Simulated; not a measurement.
# Se4TiZr, r2SCAN +U: a self-consistent calculation at fixed positions

Program: an electronic-structure code (development build), plane waves with its own PAW datasets. The cell matches entry 1523424 of the Crystallography Open Database, at 1.012 times its volume per atom.

## Input

Lengths are in Å, energies in eV and positions fractional. Keys for the starting density, mixing and convergence are left out.

```yaml
crystal:
  lattice:
    - [6.123309, 0.0, 0.0]
    - [0.0, 3.68302, 0.0]
    - [0.0, 0.0, 6.223691]
  atoms:
    - { symbol: Se, position: [0.25, 0.0, 0.33] }
    - { symbol: Se, position: [0.75, 0.0, 0.67] }
    - { symbol: Ti, position: [0.0, 0.0, 0.0] }
    - { symbol: Se, position: [0.25, 0.5, 0.83] }
    - { symbol: Se, position: [0.75, 0.5, 0.17] }
    - { symbol: Zr, position: [0.0, 0.5, 0.5] }
kpoints:
  mp_grid: { grid: [3, 5, 3], shift: [0.0, 0.5, 0.0] }
magnetization:
  spin_polarized: false
scf:
  occupations: { method: fermi_dirac }
  lower_state_search: "off"
hamiltonian:
  pseudopotentials: { kind: paw }
  xc: r2scan
  hubbard:
    projectors: all-electron-ortho-atomic
    sites: [{ species: Ti, l: d, u: 4.08, j: 0.9 }]
basis:
  ecutwfc: 500
```

## Result

- Free energy: -28617.4380 eV per cell, -4769.5730 eV per atom (its zero depends on the PAW datasets)
- Energy extrapolated to zero smearing: -28617.4352 eV per cell
- Valence electrons: 88
- k-points at the start of the run: 15
- Spin: not polarised

Electrons near each atom are the smooth valence density's integral over a sphere (radii in Å: Se 1.40, Ti 1.40, Zr 1.40). The spheres may overlap, only waves up to 11 Å⁻¹ are summed, and the values aren't ionic charges.

| Atom | Electrons |
|---|---|
| Se 1 | 15.20 |
| Se 2 | 15.20 |
| Ti 3 | 10.73 |
| Se 4 | 15.15 |
| Se 5 | 15.15 |
| Zr 6 | 10.15 |

Eigenvalues of the Hubbard occupation matrices (for one spin):

- Ti 3 3d: 0.11 0.13 0.14 0.42 0.43

Long-wave Fourier components of the smooth valence density, as its integral over the cell times exp(-iG·r), in electrons:

| h k l | d, Å | Re | Im |
|---|---|---|---|
| 0 0 1 | 6.224 | 0.49 | 0.00 |
| 1 0 0 | 6.123 | 19.9 | 0.00 |
| 1 0 1 | 4.365 | 0.77 | 0.00 |
| 1 0 -1 | 4.365 | 0.83 | 0.00 |
| 0 1 0 | 3.683 | 1.01 | 0.00 |
| 0 1 1 | 3.170 | -8.14 | 0.00 |
| 0 1 -1 | 3.170 | -8.14 | 0.00 |
| 1 1 0 | 3.156 | 1.24 | 0.00 |
| 1 -1 0 | 3.156 | 1.24 | 0.00 |
| 0 0 2 | 3.112 | -10.5 | 0.00 |
| 2 0 0 | 3.062 | -30.9 | 0.00 |
| 1 1 1 | 2.815 | -24.6 | 0.00 |
| 1 1 -1 | 2.815 | 48.8 | 0.00 |
| 1 -1 1 | 2.815 | -24.6 | 0.00 |

This state isn't known to be the ground state.
